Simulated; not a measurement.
# ErS2Tl, r2SCAN: a self-consistent calculation at fixed positions

Program: an electronic-structure code (development build), plane waves with its own PAW datasets. The cell is strained, with displaced atoms. It was generated, and needn't be a real material.

## Input

Lengths are in Å, energies in eV and positions fractional. Keys for the starting density, mixing and convergence are left out.

```yaml
crystal:
  lattice:
    - [2.032812, 3.522227, -0.093466]
    - [-1.980204, 3.491854, -0.041509]
    - [-0.115652, -2.485187, 7.9002]
  atoms:
    - { symbol: Er, position: [0.048549, 0.016197, 0.018408] }
    - { symbol: S, position: [0.313733, 0.304791, 0.813165] }
    - { symbol: S, position: [0.740113, 0.818559, 0.198522] }
    - { symbol: Tl, position: [0.405434, 0.505147, 0.476542] }
kpoints:
  mp_grid: { grid: [5, 5, 3], shift: [0.0, 0.5, 0.5] }
magnetization:
  spin_polarized: false
scf:
  occupations: { method: fermi_dirac }
  lower_state_search: standard
hamiltonian:
  pseudopotentials: { kind: paw }
  xc: r2scan
basis:
  ecutwfc: 500
```

## Result

- Free energy: -25372.6449 eV per cell, -6343.1612 eV per atom (its zero depends on the PAW datasets)
- Energy extrapolated to zero smearing: -25372.4623 eV per cell
- Valence electrons: 47
- k-points at the start of the run: 38
- Spin: not polarised

Electrons near each atom are the smooth valence density's integral over a sphere (radii in Å: Er 1.40, S 1.32, Tl 1.40). The spheres may overlap, only waves up to 11 Å⁻¹ are summed, and the values aren't ionic charges.

| Atom | Electrons |
|---|---|
| Er 1 | 19.89 |
| S 2 | 5.26 |
| S 3 | 5.40 |
| Tl 4 | 11.14 |

Long-wave Fourier components of the smooth valence density, as its integral over the cell times exp(-iG·r), in electrons:

| h k l | d, Å | Re | Im |
|---|---|---|---|
| 0 0 1 | 7.849 | 12.5 | -4.11 |
| 0 0 2 | 3.925 | 18.8 | -0.89 |
| 1 1 -1 | 3.486 | 6.77 | -7.15 |
| 1 0 0 | 3.445 | 6.85 | -8.82 |
| 0 1 0 | 3.425 | 7.95 | -1.39 |
| 1 0 -1 | 3.396 | 16.0 | 1.27 |
| 1 1 0 | 3.325 | 15.4 | 1.25 |
| 0 1 -1 | 3.317 | 17.5 | 0.85 |
| 1 1 -2 | 3.063 | 25.5 | -2.90 |
| 0 1 1 | 2.987 | 25.5 | -4.42 |
| 1 0 1 | 2.958 | 22.3 | -2.14 |
| 1 0 -2 | 2.867 | 5.38 | -2.80 |
| 0 1 -2 | 2.785 | 4.56 | 4.84 |
| 1 1 1 | 2.762 | 5.09 | -9.57 |

This state isn't known to be the ground state.
